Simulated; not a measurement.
# HfGe6Fe6, PBE: a self-consistent calculation at fixed positions

Program: an electronic-structure code (development build), plane waves with its own PAW datasets. The cell is strained, with displaced atoms. It was generated, and needn't be a real material.

## Input

Lengths are in Å, energies in eV and positions fractional. Keys for the starting density, mixing and convergence are left out.

```yaml
crystal:
  lattice:
    - [2.465262, 4.460878, -0.005417]
    - [-2.574243, 4.523798, -0.096021]
    - [0.145191, -0.09385, 7.862513]
  atoms:
    - { symbol: Hf, position: [0.94626, 0.026964, 0.977762] }
    - { symbol: Ge, position: [0.318731, 0.343904, 0.507551] }
    - { symbol: Ge, position: [0.626176, 0.700821, 0.51149] }
    - { symbol: Ge, position: [0.308199, 0.372722, 0.019317] }
    - { symbol: Ge, position: [0.701196, 0.691815, 0.999207] }
    - { symbol: Ge, position: [0.966647, 0.004776, 0.354372] }
    - { symbol: Ge, position: [0.97044, 0.987162, 0.626239] }
    - { symbol: Fe, position: [0.475749, 0.503872, 0.260176] }
    - { symbol: Fe, position: [0.504273, 0.977735, 0.249018] }
    - { symbol: Fe, position: [0.985217, 0.504938, 0.228825] }
    - { symbol: Fe, position: [0.026469, 0.470218, 0.725206] }
    - { symbol: Fe, position: [0.525025, 0.989491, 0.738485] }
    - { symbol: Fe, position: [0.505748, 0.44399, 0.788205] }
kpoints:
  mp_grid: { grid: [4, 4, 3], shift: [0.0, 0.5, 0.5] }
magnetization:
  spin_polarized: false
scf:
  occupations: { method: fermi_dirac }
  lower_state_search: "off"
hamiltonian:
  pseudopotentials: { kind: paw }
  xc: pbe
basis:
  ecutwfc: 420
```

## Result

- Free energy: -68373.0185 eV per cell, -5259.4630 eV per atom (its zero depends on the PAW datasets)
- Energy extrapolated to zero smearing: -68372.7256 eV per cell
- Valence electrons: 206
- k-points at the start of the run: 24
- Spin: not polarised

Electrons near each atom are the smooth valence density's integral over a sphere (radii in Å: Hf 1.40, Ge 1.40, Fe 1.40). The spheres may overlap, only waves up to 11 Å⁻¹ are summed, and the values aren't ionic charges.

| Atom | Electrons |
|---|---|
| Hf 1 | 23.95 |
| Ge 2 | 13.45 |
| Ge 3 | 13.35 |
| Ge 4 | 13.73 |
| Ge 5 | 13.56 |
| Ge 6 | 13.31 |
| Ge 7 | 13.36 |
| Fe 8 | 16.07 |
| Fe 9 | 16.09 |
| Fe 10 | 16.28 |
| Fe 11 | 16.27 |
| Fe 12 | 16.29 |
| Fe 13 | 16.18 |

Long-wave Fourier components of the smooth valence density, as its integral over the cell times exp(-iG·r), in electrons:

| h k l | d, Å | Re | Im |
|---|---|---|---|
| 0 0 1 | 7.857 | 8.08 | 1.88 |
| 1 1 0 | 4.490 | -9.83 | 16.2 |
| 0 1 0 | 4.438 | -4.54 | -2.78 |
| 1 0 0 | 4.348 | -5.09 | 9.42 |
| 0 1 -1 | 3.937 | -6.35 | -7.10 |
| 1 1 -1 | 3.937 | 11.5 | 3.48 |
| 0 0 2 | 3.929 | -15.6 | -1.79 |
| 1 1 1 | 3.861 | 1.50 | 4.98 |
| 1 0 1 | 3.837 | 5.14 | 8.54 |
| 0 1 1 | 3.795 | 6.98 | 0.34 |
| 1 0 -1 | 3.772 | 10.5 | 5.06 |
| 0 1 -2 | 3.006 | 13.5 | -1.99 |
| 1 1 -2 | 2.990 | 16.8 | -20.6 |
| 1 0 2 | 2.945 | 14.4 | -1.65 |

This state isn't known to be the ground state.
